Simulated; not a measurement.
# NpO2, PBE +U with spin-orbit coupling: a self-consistent calculation at fixed positions

Program: an electronic-structure code (development build), plane waves with its own PAW datasets. The cell is a known structure type with other elements put in, at an estimated volume. It was generated, and needn't be a real material.

## Input

Lengths are in Å, energies in eV and positions fractional. Keys for the starting density, mixing and convergence are left out.

```yaml
crystal:
  lattice:
    - [0.0, 2.73120114, 2.73120114]
    - [2.73120114, 0.0, 2.73120114]
    - [2.73120114, 2.73120114, 0.0]
  atoms:
    - { symbol: Np, position: [0.0, 0.0, 0.0] }
    - { symbol: O, position: [0.25, 0.25, 0.25] }
    - { symbol: O, position: [0.75, 0.75, 0.75] }
kpoints:
  mp_grid: { grid: [6, 6, 6], shift: [0.0, 0.0, 0.0] }
magnetization:
  noncollinear: true
  spin_orbit: true
scf:
  occupations: { method: fermi_dirac, width: 0.0195 }
hamiltonian:
  pseudopotentials: { kind: paw_fr }
  xc: pbe
  hubbard:
    projectors: all-electron-ortho-atomic
    sites: [{ species: Np, l: f, u: 4.99, j: 0.65 }]
basis:
  ecutwfc: 420
```

## Result

- Free energy: -15792.6248 eV per cell, -5264.2083 eV per atom (its zero depends on the PAW datasets)
- Energy extrapolated to zero smearing: -15792.6234 eV per cell
- Valence electrons: 27
- k-points at the start of the run: 112 (the crystal's symmetry wasn't imposed)
- Spin: spinor wavefunctions, with every site's spin moment under 0.01 μB

Electrons near each atom are the smooth valence density's integral over a sphere (radii in Å: Np 1.40, O 0.95). The spheres may overlap, only waves up to 11 Å⁻¹ are summed, and the values aren't ionic charges.

| Atom | Electrons |
|---|---|
| Np 1 | 12.02 |
| O 2 | 5.73 |
| O 3 | 5.73 |

Eigenvalues of the Hubbard occupation matrices (spin and orbital together):

- Np 1 5f: 0.03 0.03 0.03 0.03 0.03 0.03 0.03 0.03 0.14 0.14 0.63 0.63 0.98 0.98

Long-wave Fourier components of the smooth valence density, as the integral over the cell of the density times exp(-iG·r), in electrons:

| h k l | d, Å | Re | Im |
|---|---|---|---|
| 0 0 1 | 3.154 | 6.98 | 0.00 |
| 0 1 0 | 3.154 | 6.97 | 0.00 |
| 1 0 0 | 3.154 | 6.98 | 0.00 |
| 1 1 1 | 3.154 | 6.98 | 0.00 |
| 0 1 1 | 2.731 | -2.87 | 0.00 |
| 1 0 1 | 2.731 | -2.87 | 0.00 |
| 1 1 0 | 2.731 | -2.87 | 0.00 |
| 0 1 -1 | 1.931 | 8.38 | 0.00 |
| 1 0 -1 | 1.931 | 8.38 | 0.00 |
| 1 1 2 | 1.931 | 8.38 | 0.00 |
| 1 -1 0 | 1.931 | 8.38 | 0.00 |
| 1 2 1 | 1.931 | 8.38 | 0.00 |
| 2 1 1 | 1.931 | 8.38 | 0.00 |
| 0 1 2 | 1.647 | 1.44 | 0.00 |

A later search on this cell and these settings reached a state 909 meV per atom lower, so the state above isn't the ground state. An open f shell has many self-consistent states, and a run often ends in a higher one.
